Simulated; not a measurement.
# Cr2O6Ca2, PBE +U: a self-consistent calculation at fixed positions

Program: an electronic-structure code (development build), plane waves with its own PAW datasets. The cell is a known structure type with other elements put in, at an estimated volume. It was generated, and needn't be a real material.

## Input

Lengths are in Å, energies in eV and positions fractional. Keys for the starting density, mixing and convergence are left out.

```yaml
crystal:
  lattice:
    - [0.0, 3.80903432, 3.80903432]
    - [3.80903432, 0.0, 3.80903432]
    - [3.80903432, 3.80903432, 0.0]
  symmetry: { detect: false, time_reversal: true }
  atoms:
    - { symbol: Cr, position: [0.0, 0.0, 0.0], spin: 2.0 }
    - { symbol: Cr, position: [0.5, 0.5, 0.5], spin: -2.0 }
    - { symbol: O, position: [0.75, 0.25, 0.25] }
    - { symbol: O, position: [0.25, 0.75, 0.75] }
    - { symbol: O, position: [0.25, 0.75, 0.25] }
    - { symbol: O, position: [0.75, 0.25, 0.75] }
    - { symbol: O, position: [0.25, 0.25, 0.75] }
    - { symbol: O, position: [0.75, 0.75, 0.25] }
    - { symbol: Ca, position: [0.25, 0.25, 0.25] }
    - { symbol: Ca, position: [0.75, 0.75, 0.75] }
kpoints:
  mp_grid: { grid: [4, 4, 4], shift: [0.0, 0.0, 0.0] }
magnetization:
  spin_polarized: true
scf:
  occupations: { method: fermi_dirac, width: 0.0115 }
hamiltonian:
  pseudopotentials: { kind: paw }
  xc: pbe
  hubbard:
    projectors: all-electron-ortho-atomic
    sites: [{ species: Cr, l: d, u_eff: 6.37 }]
basis:
  ecutwfc: 420
```

## Result

- Free energy: -13791.7324 eV per cell, -1379.1732 eV per atom (its zero depends on the PAW datasets)
- Energy extrapolated to zero smearing: -13791.7315 eV per cell
- Valence electrons: 84
- k-points at the start of the run: 36
- Spin: collinear
- Total spin moment of the cell: about 0.8 μB

Electrons near each atom are the smooth valence density's integral over a sphere (radii in Å: Cr 1.40, O 0.95, Ca 1.40). The spheres may overlap, only waves up to 11 Å⁻¹ are summed, and the values aren't ionic charges. The spin moments are the program's own, from other spheres that don't overlap.

| Atom | Electrons | Spin moment, μB |
|---|---|---|
| Cr 1 | 14.73 | 2.21 |
| Cr 2 | 14.72 | -2.14 |
| O 3 | 5.72 | 0.03 |
| O 4 | 5.72 | 0.03 |
| O 5 | 5.72 | 0.03 |
| O 6 | 5.72 | 0.03 |
| O 7 | 5.71 | 0.24 |
| O 8 | 5.71 | 0.24 |
| Ca 9 | 8.37 | 0.00 |
| Ca 10 | 8.37 | 0.00 |

Long-wave Fourier components of the smooth valence density, as the integral over the cell of the density times exp(-iG·r), in electrons:

| h k l | d, Å | Re | Im |
|---|---|---|---|
| 0 1 1 | 3.809 | 17.8 | 0.00 |
| 1 0 1 | 3.809 | 17.8 | 0.00 |
| 1 1 0 | 3.809 | 17.9 | 0.00 |
| 0 1 -1 | 2.693 | 18.9 | 0.00 |
| 1 0 -1 | 2.693 | 18.9 | 0.00 |
| 1 1 2 | 2.693 | 18.9 | 0.00 |
| 1 2 1 | 2.693 | 18.9 | 0.00 |
| 1 -1 0 | 2.693 | 18.9 | 0.00 |
| 2 1 1 | 2.693 | 18.9 | 0.00 |
| 0 1 2 | 2.297 | 0.03 | 0.00 |
| 0 2 1 | 2.297 | 0.03 | 0.00 |
| 1 0 2 | 2.297 | 0.03 | 0.00 |
| 1 2 2 | 2.297 | 0.03 | 0.00 |
| 1 -1 1 | 2.297 | 0.03 | 0.00 |

This state isn't known to be the ground state.
